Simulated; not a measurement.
# Zr4O4Se4, PBE: a self-consistent calculation at fixed positions

Program: an electronic-structure code (development build), plane waves with its own PAW datasets. The cell is a known structure type with other elements put in, then strained and with its atoms displaced. It was generated, and needn't be a real material.

## Input

Lengths are in Å, energies in eV and positions fractional. Keys for the starting density, mixing and convergence are left out.

```yaml
crystal:
  lattice:
    - [5.856561, 0.024726, 0.040672]
    - [0.024726, 5.911141, 0.00369]
    - [0.040672, 0.00369, 5.886621]
  atoms:
    - { symbol: Zr, position: [0.294178, 0.277261, 0.307738] }
    - { symbol: Zr, position: [0.211315, 0.67008, 0.819293] }
    - { symbol: Zr, position: [0.811512, 0.182167, 0.652131] }
    - { symbol: Zr, position: [0.708023, 0.762438, 0.184109] }
    - { symbol: O, position: [0.894796, 0.94156, 0.930413] }
    - { symbol: O, position: [0.592607, 0.086536, 0.457355] }
    - { symbol: O, position: [0.395589, 0.632848, 0.095296] }
    - { symbol: O, position: [0.09377, 0.390081, 0.592297] }
    - { symbol: Se, position: [0.570116, 0.555457, 0.595687] }
    - { symbol: Se, position: [0.966633, 0.42722, 0.069835] }
    - { symbol: Se, position: [0.053844, 0.918982, 0.412027] }
    - { symbol: Se, position: [0.437193, 0.059658, 0.90415] }
kpoints:
  mp_grid: { grid: [3, 3, 3], shift: [0.0, 0.0, 0.5] }
magnetization:
  spin_polarized: false
scf:
  occupations: { method: fermi_dirac }
  lower_state_search: "off"
hamiltonian:
  pseudopotentials: { kind: paw }
  xc: pbe
basis:
  ecutwfc: 420
```

## Result

- Free energy: -40895.4104 eV per cell, -3407.9509 eV per atom (its zero depends on the PAW datasets)
- Energy extrapolated to zero smearing: -40895.4100 eV per cell
- Valence electrons: 136
- k-points at the start of the run: 14
- Spin: not polarised

Electrons near each atom are the smooth valence density's integral over a sphere (radii in Å: Zr 1.40, O 0.95, Se 1.40). The spheres may overlap, only waves up to 11 Å⁻¹ are summed, and the values aren't ionic charges.

| Atom | Electrons |
|---|---|
| Zr 1 | 9.97 |
| Zr 2 | 10.21 |
| Zr 3 | 10.64 |
| Zr 4 | 10.09 |
| O 5 | 5.63 |
| O 6 | 5.78 |
| O 7 | 5.75 |
| O 8 | 5.72 |
| Se 9 | 15.29 |
| Se 10 | 15.41 |
| Se 11 | 15.36 |
| Se 12 | 15.19 |

Long-wave Fourier components of the smooth valence density, as its integral over the cell times exp(-iG·r), in electrons:

| h k l | d, Å | Re | Im |
|---|---|---|---|
| 0 1 0 | 5.911 | 0.06 | -0.23 |
| 0 0 1 | 5.886 | -0.63 | 2.30 |
| 1 0 0 | 5.856 | 2.12 | -1.56 |
| 1 0 1 | 4.181 | -0.60 | -14.0 |
| 1 1 0 | 4.178 | -1.98 | 0.08 |
| 0 1 1 | 4.173 | 0.88 | 4.67 |
| 0 1 -1 | 4.168 | -5.45 | 5.63 |
| 1 -1 0 | 4.143 | 0.49 | 4.70 |
| 1 0 -1 | 4.123 | 2.19 | 5.29 |
| 1 1 1 | 3.424 | -25.9 | 11.7 |
| 1 -1 1 | 3.402 | -26.0 | -12.1 |
| 1 1 -1 | 3.390 | -24.3 | -15.7 |
| 1 -1 -1 | 3.374 | -20.5 | 20.9 |
| 0 2 0 | 2.955 | 16.5 | -4.00 |

This state isn't known to be the ground state.
